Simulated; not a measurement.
# Cs2Cd2Br5Cl, BLYP: a self-consistent calculation at fixed positions

Program: an electronic-structure code (development build), plane waves with its own PAW datasets. The cell is a crystal's, with a point defect. It was generated, and needn't be a real material.

## Input

Lengths are in Å, energies in eV and positions fractional. Keys for the starting density, mixing and convergence are left out.

```yaml
crystal:
  lattice:
    - [4.010655, 6.790389, -0.05787]
    - [-3.820586, 6.680653, 0.039926]
    - [-0.085318, -0.009038, 6.731372]
  atoms:
    - { symbol: Cs, position: [0.337646, 0.317145, 0.636564] }
    - { symbol: Cs, position: [0.63525, 0.657202, 0.110127] }
    - { symbol: Cd, position: [0.003976, 0.983071, 0.369889] }
    - { symbol: Cd, position: [0.052847, 0.959664, 0.894964] }
    - { symbol: Br, position: [0.349416, 0.798818, 0.632259] }
    - { symbol: Br, position: [0.161959, 0.145826, 0.147509] }
    - { symbol: Cl, position: [0.845112, 0.294352, 0.620392] }
    - { symbol: Br, position: [0.653641, 0.123451, 0.136061] }
    - { symbol: Br, position: [0.830423, 0.891004, 0.610716] }
    - { symbol: Br, position: [0.132782, 0.720586, 0.158144] }
kpoints:
  mp_grid: { grid: [3, 3, 3], shift: [0.5, 0.0, 0.5] }
magnetization:
  spin_polarized: false
scf:
  occupations: { method: fermi_dirac, width: 0.1054 }
  lower_state_search: "off"
hamiltonian:
  pseudopotentials: { kind: paw }
  xc: blyp
basis:
  ecutwfc: 420
```

## Result

- Free energy: -42988.1865 eV per cell, -4298.8186 eV per atom (its zero depends on the PAW datasets)
- Energy extrapolated to zero smearing: -42988.1865 eV per cell
- Valence electrons: 100
- k-points at the start of the run: 14
- Spin: not polarised

Electrons near each atom are the smooth valence density's integral over a sphere (radii in Å: Cs 1.40, Cd 1.40, Br 1.40, Cl 1.28). The spheres may overlap, only waves up to 11 Å⁻¹ are summed, and the values aren't ionic charges.

| Atom | Electrons |
|---|---|
| Cs 1 | 6.66 |
| Cs 2 | 6.67 |
| Cd 3 | 18.96 |
| Cd 4 | 18.74 |
| Br 5 | 6.10 |
| Br 6 | 6.15 |
| Cl 7 | 6.19 |
| Br 8 | 6.09 |
| Br 9 | 6.18 |
| Br 10 | 6.40 |

Long-wave Fourier components of the smooth valence density, as its integral over the cell times exp(-iG·r), in electrons:

| h k l | d, Å | Re | Im |
|---|---|---|---|
| 1 0 0 | 6.851 | 33.7 | -5.97 |
| 1 1 0 | 6.734 | 39.4 | 0.45 |
| 0 0 1 | 6.730 | 0.31 | -3.01 |
| 0 1 0 | 6.686 | 40.4 | 6.23 |
| 1 0 -1 | 4.857 | -3.55 | 0.14 |
| 0 1 1 | 4.792 | 3.14 | 1.22 |
| 1 1 -1 | 4.765 | -1.03 | -3.34 |
| 1 1 1 | 4.755 | 0.96 | -5.50 |
| 1 0 1 | 4.747 | 2.44 | -7.03 |
| 0 1 -1 | 4.696 | -0.35 | 8.80 |
| 2 1 0 | 3.942 | 30.9 | -3.66 |
| 1 -1 0 | 3.913 | 28.9 | -8.06 |
| 1 2 0 | 3.848 | 31.0 | 13.0 |
| 2 0 0 | 3.426 | 16.0 | -9.86 |

This state isn't known to be the ground state.
